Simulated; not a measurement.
# NiI2, PBE: a self-consistent calculation at fixed positions

Program: an electronic-structure code (development build), plane waves with its own PAW datasets. The cell is disordered. It was generated, and needn't be a real material.

## Input

Lengths are in Å, energies in eV and positions fractional. Keys for the starting density, mixing and convergence are left out.

```yaml
crystal:
  lattice:
    - [4.783364, -0.322366, 0.6716]
    - [1.002532, 5.422036, 0.087292]
    - [0.835409, 0.842834, 3.560773]
  atoms:
    - { symbol: Ni, position: [0.102258, 0.85028, 0.363261] }
    - { symbol: I, position: [0.513013, 0.11135, 0.55884] }
    - { symbol: I, position: [0.066326, 0.420486, 0.072934] }
kpoints:
  mp_grid: { grid: [4, 4, 5], shift: [0.5, 0.5, 0.0] }
magnetization:
  spin_polarized: false
scf:
  occupations: { method: fermi_dirac, width: 0.034 }
  lower_state_search: "off"
hamiltonian:
  pseudopotentials: { kind: paw }
  xc: pbe
basis:
  ecutwfc: 420
```

## Result

- Free energy: -20863.4352 eV per cell, -6954.4784 eV per atom (its zero depends on the PAW datasets)
- Energy extrapolated to zero smearing: -20863.4266 eV per cell
- Valence electrons: 52
- k-points at the start of the run: 40
- Spin: not polarised

Electrons near each atom are the smooth valence density's integral over a sphere (radii in Å: Ni 1.38, I 1.40). The spheres may overlap, only waves up to 11 Å⁻¹ are summed, and the values aren't ionic charges.

| Atom | Electrons |
|---|---|
| Ni 1 | 16.99 |
| I 2 | 15.03 |
| I 3 | 15.03 |

Long-wave Fourier components of the smooth valence density, as its integral over the cell times exp(-iG·r), in electrons:

| h k l | d, Å | Re | Im |
|---|---|---|---|
| 0 1 0 | 5.298 | 7.97 | -2.61 |
| 1 0 0 | 4.557 | 11.5 | -13.6 |
| 1 1 0 | 3.500 | -5.57 | 11.3 |
| 0 0 1 | 3.419 | -9.73 | -11.8 |
| 1 -1 0 | 3.412 | -16.0 | -11.9 |
| 1 0 1 | 3.283 | 2.87 | -16.1 |
| 0 1 1 | 3.276 | -12.8 | -4.70 |
| 1 1 1 | 3.190 | -11.1 | -18.5 |
| 0 2 0 | 2.649 | 2.56 | 10.9 |
| 0 1 -1 | 2.589 | -25.8 | -5.35 |
| 1 -1 1 | 2.512 | -2.71 | 18.6 |
| 0 2 1 | 2.411 | 19.7 | 7.46 |
| 1 0 -1 | 2.393 | 15.0 | 14.6 |
| 1 2 1 | 2.390 | 11.8 | -17.0 |

This state isn't known to be the ground state.
